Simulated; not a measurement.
# Ru6Pb4As2, PBE: a self-consistent calculation at fixed positions

Program: an electronic-structure code (development build), plane waves with its own PAW datasets. The cell is a slab in vacuum. It was generated, and needn't be a real material.

## Input

Lengths are in Å, energies in eV and positions fractional. Keys for the starting density, mixing and convergence are left out.

```yaml
crystal:
  lattice:
    - [13.467692, 0.0, 0.0]
    - [0.062152, 6.957077, 0.0]
    - [0.0, 0.0, 18.88927354]
  atoms:
    - { symbol: Ru, position: [0.646712, 0.629596, 0.54662677] }
    - { symbol: Ru, position: [0.180384, 0.07499, 0.52921997] }
    - { symbol: Pb, position: [0.46259, 0.411686, 0.51299657] }
    - { symbol: Pb, position: [0.842486, 0.791921, 0.55000916] }
    - { symbol: Pb, position: [0.617797, 0.951167, 0.46421625] }
    - { symbol: Pb, position: [0.095558, 0.726629, 0.460871] }
    - { symbol: As, position: [0.742647, 0.454871, 0.44999084] }
    - { symbol: As, position: [0.002368, 0.242555, 0.52480608] }
    - { symbol: Ru, position: [0.838744, 0.136696, 0.49549026] }
    - { symbol: Ru, position: [0.400993, 0.044021, 0.46843644] }
    - { symbol: Ru, position: [0.927411, 0.504414, 0.45715097] }
    - { symbol: Ru, position: [0.299169, 0.681832, 0.49483222] }
kpoints:
  mp_grid: { grid: [2, 3, 1], shift: [0.5, 0.5, 0.0] }
magnetization:
  spin_polarized: false
scf:
  occupations: { method: fermi_dirac }
  lower_state_search: "off"
hamiltonian:
  pseudopotentials: { kind: paw }
  xc: pbe
efield:
  axis: 3
  dipole_correction: true
basis:
  ecutwfc: 420
```

## Result

- Free energy: -92589.1329 eV per cell, -7715.7611 eV per atom (its zero depends on the PAW datasets)
- Energy extrapolated to zero smearing: -92588.6589 eV per cell
- Valence electrons: 182
- k-points at the start of the run: 3
- Spin: not polarised

Electrons near each atom are the smooth valence density's integral over a sphere (radii in Å: Ru 1.40, Pb 1.40, As 1.40). The spheres may overlap, only waves up to 11 Å⁻¹ are summed, and the values aren't ionic charges.

| Atom | Electrons |
|---|---|
| Ru 1 | 14.85 |
| Ru 2 | 14.58 |
| Pb 3 | 11.93 |
| Pb 4 | 12.02 |
| Pb 5 | 11.92 |
| Pb 6 | 11.95 |
| As 7 | 13.90 |
| As 8 | 14.02 |
| Ru 9 | 14.94 |
| Ru 10 | 14.62 |
| Ru 11 | 14.97 |
| Ru 12 | 14.64 |

Long-wave Fourier components of the smooth valence density, as its integral over the cell times exp(-iG·r), in electrons:

| h k l | d, Å | Re | Im |
|---|---|---|---|
| 0 0 1 | 18.889 | -175 | -4.16 |
| 1 0 0 | 13.467 | 11.5 | 18.4 |
| 1 0 1 | 10.966 | -10.4 | -16.2 |
| 1 0 -1 | 10.966 | -11.3 | -17.0 |
| 0 0 2 | 9.445 | 155 | 7.68 |
| 1 0 2 | 7.733 | 8.11 | 10.7 |
| 1 0 -2 | 7.733 | 10.2 | 12.4 |
| 0 1 0 | 6.957 | -3.99 | 6.01 |
| 2 0 0 | 6.734 | -6.30 | 13.0 |
| 0 1 1 | 6.528 | 2.43 | -2.26 |
| 0 1 -1 | 6.528 | 4.07 | -7.63 |
| 2 0 1 | 6.343 | 8.47 | -14.1 |
| 2 0 -1 | 6.343 | 3.06 | -12.1 |
| 0 0 3 | 6.296 | -127 | -10.1 |

This state isn't known to be the ground state.
